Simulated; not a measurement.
# S2CuSc, BLYP: a self-consistent calculation at fixed positions

Program: an electronic-structure code (development build), plane waves with its own PAW datasets. The cell is strained, with displaced atoms. It was generated, and needn't be a real material.

## Input

Lengths are in Å, energies in eV and positions fractional. Keys for the starting density, mixing and convergence are left out.

```yaml
crystal:
  lattice:
    - [1.871859, 3.23939, 0.028854]
    - [-1.860008, 3.232548, 0.007144]
    - [0.035461, 0.033948, 6.191326]
  atoms:
    - { symbol: S, position: [0.272913, 0.364102, 0.75849] }
    - { symbol: S, position: [0.72906, 0.633751, 0.232583] }
    - { symbol: Cu, position: [0.403329, 0.268887, 0.405968] }
    - { symbol: Sc, position: [0.992387, 0.01659, 0.027181] }
kpoints:
  mp_grid: { grid: [6, 6, 3], shift: [0.5, 0.5, 0.5] }
magnetization:
  spin_polarized: false
scf:
  occupations: { method: fermi_dirac }
  lower_state_search: "off"
hamiltonian:
  pseudopotentials: { kind: paw }
  xc: blyp
basis:
  ecutwfc: 420
```

## Result

- Free energy: -10593.9289 eV per cell, -2648.4822 eV per atom (its zero depends on the PAW datasets)
- Energy extrapolated to zero smearing: -10593.9286 eV per cell
- Valence electrons: 42
- k-points at the start of the run: 54
- Spin: not polarised

Electrons near each atom are the smooth valence density's integral over a sphere (radii in Å: S 1.32, Cu 1.40, Sc 1.40). The spheres may overlap, only waves up to 11 Å⁻¹ are summed, and the values aren't ionic charges.

| Atom | Electrons |
|---|---|
| S 1 | 5.39 |
| S 2 | 5.63 |
| Cu 3 | 18.68 |
| Sc 4 | 9.66 |

Long-wave Fourier components of the smooth valence density, as the integral over the cell of the density times exp(-iG·r), in electrons:

| h k l | d, Å | Re | Im |
|---|---|---|---|
| 0 0 1 | 6.191 | -4.70 | -11.2 |
| 1 0 0 | 3.238 | -6.47 | -8.21 |
| 1 1 0 | 3.236 | -4.32 | 12.9 |
| 0 1 0 | 3.228 | 0.88 | -15.6 |
| 0 0 2 | 3.095 | 6.12 | 11.2 |
| 1 0 1 | 2.888 | 16.2 | 12.7 |
| 1 1 1 | 2.881 | 14.5 | -8.21 |
| 0 1 -1 | 2.867 | 11.4 | 11.3 |
| 0 1 1 | 2.857 | 2.63 | 11.2 |
| 1 1 -1 | 2.855 | 7.91 | -13.6 |
| 1 0 -1 | 2.851 | 15.2 | 1.73 |
| 1 0 2 | 2.255 | 8.24 | -13.6 |
| 1 1 2 | 2.249 | -6.71 | -3.02 |
| 0 1 -2 | 2.239 | -6.05 | -2.28 |

This state isn't known to be the ground state.
